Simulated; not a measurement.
# Sr2RuO4, r2SCAN +U with spin-orbit coupling: a self-consistent calculation at fixed positions

Program: an electronic-structure code (development build), plane waves with its own PAW datasets. The cell is strained, with displaced atoms. It was generated, and needn't be a real material.

## Input

Lengths are in Å, energies in eV and positions fractional. Keys for the starting density, mixing and convergence are left out.

```yaml
crystal:
  lattice:
    - [0.001317, 3.978494, -0.069806]
    - [3.952199, 0.001317, -0.041894]
    - [2.04562, 2.104648, -6.603036]
  atoms:
    - { symbol: Sr, position: [0.328259, 0.377264, 0.307775] }
    - { symbol: Sr, position: [0.648235, 0.713718, 0.677556] }
    - { symbol: Ru, position: [0.006657, 0.00247, 0.986116], spin: 2, spin_axis: [0.28309, 0.29126, -0.9138] }
    - { symbol: O, position: [0.440694, 0.975463, 0.043649] }
    - { symbol: O, position: [0.921954, 0.466577, 0.04174] }
    - { symbol: O, position: [0.063458, 0.19174, 0.700035] }
    - { symbol: O, position: [0.836424, 0.792694, 0.324483] }
kpoints:
  mp_grid: { grid: [5, 5, 3], shift: [0.0, 0.0, 0.5] }
magnetization:
  noncollinear: true
  spin_orbit: true
scf:
  occupations: { method: fermi_dirac }
hamiltonian:
  pseudopotentials: { kind: paw_fr }
  xc: r2scan
  hubbard:
    projectors: all-electron-ortho-atomic
    sites: [{ species: Ru, l: d, u: 2.24, j: 0.58 }]
basis:
  ecutwfc: 500
```

## Result

- Free energy: -15263.1932 eV per cell, -2180.4562 eV per atom (its zero depends on the PAW datasets)
- Energy extrapolated to zero smearing: -15263.1881 eV per cell
- Valence electrons: 60
- k-points at the start of the run: 75
- Spin: spinor wavefunctions
- Total spin moment of the cell: about (0.6, 0.6, -1.8) μB

Electrons near each atom are the smooth valence density's integral over a sphere (radii in Å: Sr 1.40, Ru 1.40, O 0.95). The spheres may overlap, only waves up to 11 Å⁻¹ are summed, and the values aren't ionic charges. The spin moments are the program's own, under a smooth weight round each atom that overlaps its neighbours', so an atom can show some of a neighbour's spin and they needn't add up to the total.

| Atom | Electrons | Spin moment (x, y, z), μB |
|---|---|---|
| Sr 1 | 8.09 | 0.00, 0.00, -0.01 |
| Sr 2 | 8.06 | 0.00, 0.00, 0.00 |
| Ru 3 | 15.52 | 0.37, 0.38, -1.19 |
| O 4 | 5.73 | 0.10, 0.09, -0.31 |
| O 5 | 5.71 | 0.06, 0.07, -0.20 |
| O 6 | 5.70 | 0.06, 0.07, -0.19 |
| O 7 | 5.64 | 0.01, 0.02, -0.04 |

Eigenvalues of the Hubbard occupation matrices (spin and orbital together):

- Ru 3 4d: 0.26 0.31 0.43 0.44 0.45 0.46 0.95 0.97 0.98 0.99

Long-wave Fourier components of the smooth valence density, as the integral over the cell of the density times exp(-iG·r), in electrons:

| h k l | d, Å | Re | Im |
|---|---|---|---|
| 0 0 1 | 6.543 | 14.3 | -1.92 |
| 1 0 1 | 3.842 | 7.75 | 1.11 |
| 0 1 1 | 3.805 | 12.0 | 1.96 |
| 1 0 0 | 3.768 | 12.1 | 2.02 |
| 0 1 0 | 3.761 | 8.80 | 1.35 |
| 0 0 2 | 3.272 | 4.40 | -2.53 |
| 1 0 2 | 2.991 | 9.46 | 1.96 |
| 0 1 2 | 2.960 | 9.62 | 0.34 |
| 0 1 -1 | 2.898 | 8.80 | -5.19 |
| 1 0 -1 | 2.889 | 10.1 | -3.71 |
| 1 1 1 | 2.803 | 17.7 | -1.61 |
| 1 -1 0 | 2.803 | 15.7 | 2.57 |
| 1 1 2 | 2.615 | -5.44 | -0.02 |
| 1 -1 1 | 2.586 | -9.56 | -1.96 |

This state isn't known to be the ground state.
